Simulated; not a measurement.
# Si4Pr, PBE: a self-consistent calculation at fixed positions

Program: an electronic-structure code (development build), plane waves with its own PAW datasets. The cell is a known structure type with other elements put in, then strained and with its atoms displaced. It was generated, and needn't be a real material.

## Input

Lengths are in Å, energies in eV and positions fractional. Keys for the starting density, mixing and convergence are left out.

```yaml
crystal:
  lattice:
    - [0.031946, 4.270212, 0.038325]
    - [4.320538, 0.031946, -0.012713]
    - [2.191266, 2.105786, -5.186423]
  atoms:
    - { symbol: Si, position: [0.767217, 0.283117, 0.481672] }
    - { symbol: Si, position: [0.232965, 0.801328, 0.459192] }
    - { symbol: Pr, position: [0.959693, 0.99569, 0.031527] }
    - { symbol: Si, position: [0.434305, 0.441023, 0.235194] }
    - { symbol: Si, position: [0.637945, 0.617173, 0.773536] }
kpoints:
  mp_grid: { grid: [5, 5, 4], shift: [0.5, 0.0, 0.5] }
magnetization:
  spin_polarized: false
scf:
  occupations: { method: fermi_dirac }
  lower_state_search: "off"
hamiltonian:
  pseudopotentials: { kind: paw }
  xc: pbe
basis:
  ecutwfc: 420
```

## Result

- Free energy: -9477.4755 eV per cell, -1895.4951 eV per atom (its zero depends on the PAW datasets)
- Energy extrapolated to zero smearing: -9477.2701 eV per cell
- Valence electrons: 29
- k-points at the start of the run: 50
- Spin: not polarised

Electrons near each atom are the smooth valence density's integral over a sphere (radii in Å: Si 1.40, Pr 1.40). The spheres may overlap, only waves up to 11 Å⁻¹ are summed, and the values aren't ionic charges.

| Atom | Electrons |
|---|---|
| Si 1 | 3.33 |
| Si 2 | 3.33 |
| Pr 3 | 10.46 |
| Si 4 | 3.64 |
| Si 5 | 3.32 |

Long-wave Fourier components of the smooth valence density, as its integral over the cell times exp(-iG·r), in electrons:

| h k l | d, Å | Re | Im |
|---|---|---|---|
| 0 0 1 | 5.199 | 4.79 | -2.91 |
| 0 1 1 | 3.998 | 5.35 | -0.83 |
| 0 1 0 | 3.981 | 4.69 | 0.80 |
| 1 0 0 | 3.974 | 4.86 | 2.71 |
| 1 0 1 | 3.925 | 4.43 | 0.99 |
| 1 1 1 | 3.060 | 5.43 | -0.30 |
| 1 -1 0 | 3.014 | 5.56 | 0.57 |
| 1 0 -1 | 2.714 | 4.93 | 1.98 |
| 0 1 2 | 2.711 | 5.32 | -2.02 |
| 0 1 -1 | 2.695 | 4.99 | 1.08 |
| 1 0 2 | 2.668 | 5.72 | -0.79 |
| 1 1 0 | 2.647 | 6.14 | 0.75 |
| 1 1 2 | 2.627 | 5.51 | -0.28 |
| 1 -1 -1 | 2.627 | 5.44 | 2.03 |

This state isn't known to be the ground state.
